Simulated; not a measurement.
# Sc2W2P6, a composed functional: a self-consistent calculation at fixed positions

Program: an electronic-structure code (development build), plane waves with its own PAW datasets. The cell is a known structure type with other elements put in, at an estimated volume. It was generated, and needn't be a real material.

## Input

Lengths are in Å, energies in eV and positions fractional. Keys for the starting density, mixing and convergence are left out.

```yaml
crystal:
  lattice:
    - [3.101104, 5.371268, 0.0]
    - [-3.101104, 5.371268, 0.0]
    - [0.0, -3.580842, 5.544166]
  atoms:
    - { symbol: Sc, position: [0.2105, 0.2105, 0.6315] }
    - { symbol: Sc, position: [0.7105, 0.7105, 0.1315] }
    - { symbol: W, position: [0.0, 0.0, 0.0] }
    - { symbol: W, position: [0.5, 0.5, 0.5] }
    - { symbol: P, position: [0.1205, 0.3997, 0.3135] }
    - { symbol: P, position: [0.7933, 0.1205, 0.3135] }
    - { symbol: P, position: [0.3997, 0.7933, 0.3135] }
    - { symbol: P, position: [0.2933, 0.8997, 0.8135] }
    - { symbol: P, position: [0.8997, 0.6205, 0.8135] }
    - { symbol: P, position: [0.6205, 0.2933, 0.8135] }
kpoints:
  mp_grid: { grid: [2, 2, 2], shift: [0, 0, 0] }
magnetization:
  spin_polarized: false
scf:
  occupations: { method: cold, width: 0.2273 }
hamiltonian:
  pseudopotentials: { kind: paw }
  xc: { exchange: pbesol, correlation: pbesol, exx: { coeff: 0.351 } }
basis:
  ecutwfc: 420
```

## Result

The hybrid ran on the mesh above. Its free energy and density were then corrected to a 4×4×3 mesh, by adding the change that a PBEsol run showed between the two meshes.

- Free energy: -29337.5753 eV per cell, -2933.7575 eV per atom (its zero depends on the PAW datasets)
- Valence electrons: 80
- k-points at the start of the run: 4
- Spin: not polarised

Electrons near each atom are the smooth valence density's integral over a sphere (radii in Å: Sc 1.40, W 1.40, P 1.39). The spheres may overlap, only waves up to 11 Å⁻¹ are summed, and the values aren't ionic charges.

| Atom | Electrons |
|---|---|
| Sc 1 | 9.84 |
| Sc 2 | 9.84 |
| W 3 | 12.53 |
| W 4 | 12.53 |
| P 5 | 4.81 |
| P 6 | 4.80 |
| P 7 | 4.80 |
| P 8 | 4.80 |
| P 9 | 4.81 |
| P 10 | 4.80 |

Long-wave Fourier components of the smooth valence density, as its integral over the cell times exp(-iG·r), in electrons:

| h k l | d, Å | Re | Im |
|---|---|---|---|
| 1 1 0 | 4.512 | 7.28 | -9.59 |
| 0 1 -1 | 4.512 | 7.28 | 9.59 |
| 1 0 -1 | 4.512 | 7.28 | 9.59 |
| 0 1 1 | 3.288 | 21.7 | 11.2 |
| 1 0 1 | 3.288 | 21.7 | 11.2 |
| 1 1 -2 | 3.288 | 21.7 | -11.2 |
| 1 -1 0 | 3.101 | 22.3 | 0.00 |
| 1 2 -1 | 3.101 | 22.3 | 0.00 |
| 2 1 -1 | 3.101 | 22.3 | 0.00 |
| 0 0 2 | 2.772 | 5.97 | -5.16 |
| 1 2 0 | 2.707 | 6.32 | -2.73 |
| 2 1 0 | 2.707 | -6.32 | 2.73 |
| 1 2 -2 | 2.707 | -6.31 | -2.74 |
| 1 -1 1 | 2.707 | 6.30 | -2.73 |

This state isn't known to be the ground state.
